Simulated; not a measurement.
# F6LaBa2Re, PBEsol: a self-consistent calculation at fixed positions

Program: an electronic-structure code (development build), plane waves with its own PAW datasets. The cell is a known structure type with other elements put in, at an estimated volume. It was generated, and needn't be a real material.

## Input

Lengths are in Å, energies in eV and positions fractional. Keys for the starting density, mixing and convergence are left out.

```yaml
crystal:
  lattice:
    - [0.0, 4.444438, 4.444438]
    - [4.444438, 0.0, 4.444438]
    - [4.444438, 4.444438, 0.0]
  atoms:
    - { symbol: F, position: [0.75, 0.25, 0.25] }
    - { symbol: F, position: [0.25, 0.75, 0.25] }
    - { symbol: F, position: [0.25, 0.75, 0.75] }
    - { symbol: F, position: [0.75, 0.25, 0.75] }
    - { symbol: F, position: [0.25, 0.25, 0.75] }
    - { symbol: F, position: [0.75, 0.75, 0.25] }
    - { symbol: La, position: [0.5, 0.5, 0.5] }
    - { symbol: Ba, position: [0.25, 0.25, 0.25] }
    - { symbol: Ba, position: [0.75, 0.75, 0.75] }
    - { symbol: Re, position: [0.0, 0.0, 0.0] }
kpoints:
  mp_grid: { grid: [4, 4, 4], shift: [0.0, 0.0, 0.0] }
magnetization:
  spin_polarized: false
scf:
  occupations: { method: fermi_dirac }
  lower_state_search: "off"
hamiltonian:
  pseudopotentials: { kind: paw }
  xc: pbesol
basis:
  ecutwfc: 420
```

## Result

- Free energy: -33429.8016 eV per cell, -3342.9802 eV per atom (its zero depends on the PAW datasets)
- Energy extrapolated to zero smearing: -33429.7134 eV per cell
- Valence electrons: 88
- k-points at the start of the run: 8
- Spin: not polarised

Electrons near each atom are the smooth valence density's integral over a sphere (radii in Å: F 0.96, La 1.40, Ba 1.40, Re 1.40). The spheres may overlap, only waves up to 11 Å⁻¹ are summed, and the values aren't ionic charges.

| Atom | Electrons |
|---|---|
| F 1 | 6.71 |
| F 2 | 6.71 |
| F 3 | 6.71 |
| F 4 | 6.71 |
| F 5 | 6.71 |
| F 6 | 6.71 |
| La 7 | 8.61 |
| Ba 8 | 7.38 |
| Ba 9 | 7.38 |
| Re 10 | 13.52 |

Long-wave Fourier components of the smooth valence density, as its integral over the cell times exp(-iG·r), in electrons:

| h k l | d, Å | Re | Im |
|---|---|---|---|
| 0 0 1 | 5.132 | 4.64 | 0.00 |
| 0 1 0 | 5.132 | 4.64 | 0.00 |
| 1 0 0 | 5.132 | 4.64 | 0.00 |
| 1 1 1 | 5.132 | 4.64 | 0.00 |
| 0 1 1 | 4.444 | 18.9 | 0.00 |
| 1 0 1 | 4.444 | 18.9 | 0.00 |
| 1 1 0 | 4.444 | 18.9 | 0.00 |
| 0 1 -1 | 3.143 | 9.35 | 0.00 |
| 1 0 -1 | 3.143 | 9.35 | 0.00 |
| 1 1 2 | 3.143 | 9.35 | 0.00 |
| 1 -1 0 | 3.143 | 9.35 | 0.00 |
| 1 2 1 | 3.143 | 9.35 | 0.00 |
| 2 1 1 | 3.143 | 9.35 | 0.00 |
| 0 1 2 | 2.680 | 3.87 | 0.00 |

This state isn't known to be the ground state.
